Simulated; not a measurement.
# N4C4S4Na4, PBE: a self-consistent calculation at fixed positions

Program: an electronic-structure code (development build), plane waves with its own PAW datasets. The system is an isolated atom, molecule or cluster in a periodic box.

## Input

Lengths are in Å, energies in eV and positions fractional. Keys for the starting density, mixing and convergence are left out.

```yaml
crystal:
  lattice:
    - [18.548468, 0.0, 0.0]
    - [0.0, 18.548468, 0.0]
    - [0.0, 0.0, 18.548468]
  atoms:
    - { symbol: "N", position: [0.5, 0.5, 0.5] }
    - { symbol: C, position: [0.464910249, 0.5, 0.550230899] }
    - { symbol: S, position: [0.413749393, 0.5, 0.620856969] }
    - { symbol: Na, position: [0.619866588, 0.5, 0.458348728] }
    - { symbol: Na, position: [0.468138506, 0.392737608, 0.418983378] }
    - { symbol: "N", position: [0.588005095, 0.392737608, 0.377332106] }
    - { symbol: C, position: [0.623094846, 0.392737608, 0.327101207] }
    - { symbol: S, position: [0.674255702, 0.392737608, 0.256475137] }
    - { symbol: S, position: [0.674255702, 0.392737608, 0.553348065] }
    - { symbol: C, position: [0.623094846, 0.392737608, 0.623974135] }
    - { symbol: "N", position: [0.588005095, 0.392737608, 0.674205034] }
    - { symbol: Na, position: [0.468138506, 0.392737608, 0.715856306] }
    - { symbol: S, position: [0.674255702, 0.607262392, 0.553348065] }
    - { symbol: C, position: [0.623094846, 0.607262392, 0.623974135] }
    - { symbol: "N", position: [0.588005095, 0.607262392, 0.674205034] }
    - { symbol: Na, position: [0.619866588, 0.285475216, 0.458348728] }
kpoints:
  mp_grid: { grid: [1, 1, 1], shift: [0.0, 0.0, 0.0] }
magnetization:
  spin_polarized: false
scf:
  occupations: { method: fermi_dirac }
  lower_state_search: "off"
hamiltonian:
  pseudopotentials: { kind: paw }
  xc: pbe
basis:
  ecutwfc: 420
```

## Result

- Free energy: -12093.3140 eV per cell, -755.8321 eV per atom (its zero depends on the PAW datasets)
- Energy extrapolated to zero smearing: -12093.2588 eV per cell
- Valence electrons: 96
- k-points at the start of the run: 1
- Spin: not polarised

Electrons near each atom are the smooth valence density's integral over a sphere (radii in Å: N 1.02, C 1.06, S 1.32, Na 1.40). The spheres may overlap, only waves up to 11 Å⁻¹ are summed, and the values aren't ionic charges.

| Atom | Electrons |
|---|---|
| N 1 | 5.42 |
| C 2 | 5.02 |
| S 3 | 5.68 |
| Na 4 | 8.25 |
| Na 5 | 8.17 |
| N 6 | 5.47 |
| C 7 | 5.03 |
| S 8 | 5.64 |
| S 9 | 5.71 |
| C 10 | 5.02 |
| N 11 | 5.39 |
| Na 12 | 8.17 |
| S 13 | 5.68 |
| C 14 | 5.04 |
| N 15 | 5.34 |
| Na 16 | 8.14 |

Long-wave Fourier components of the smooth valence density, as its integral over the cell times exp(-iG·r), in electrons:

| h k l | d, Å | Re | Im |
|---|---|---|---|
| 0 0 1 | 18.549 | -66.6 | 10.8 |
| 0 1 0 | 18.549 | -74.4 | -28.1 |
| 1 0 0 | 18.549 | -73.2 | 37.0 |
| 0 1 1 | 13.116 | 43.7 | 6.89 |
| 0 1 -1 | 13.116 | 59.1 | 27.2 |
| 1 0 1 | 13.116 | 54.3 | -36.7 |
| 1 0 -1 | 13.116 | 47.2 | -15.2 |
| 1 1 0 | 13.116 | 67.6 | -3.42 |
| 1 -1 0 | 13.116 | 47.2 | -47.8 |
| 1 1 1 | 10.709 | -44.8 | 5.53 |
| 1 1 -1 | 10.709 | -47.5 | 1.49 |
| 1 -1 1 | 10.709 | -40.5 | 49.1 |
| 1 -1 -1 | 10.709 | -26.6 | 13.9 |
| 0 0 2 | 9.274 | 15.1 | -10.3 |

This state isn't known to be the ground state.
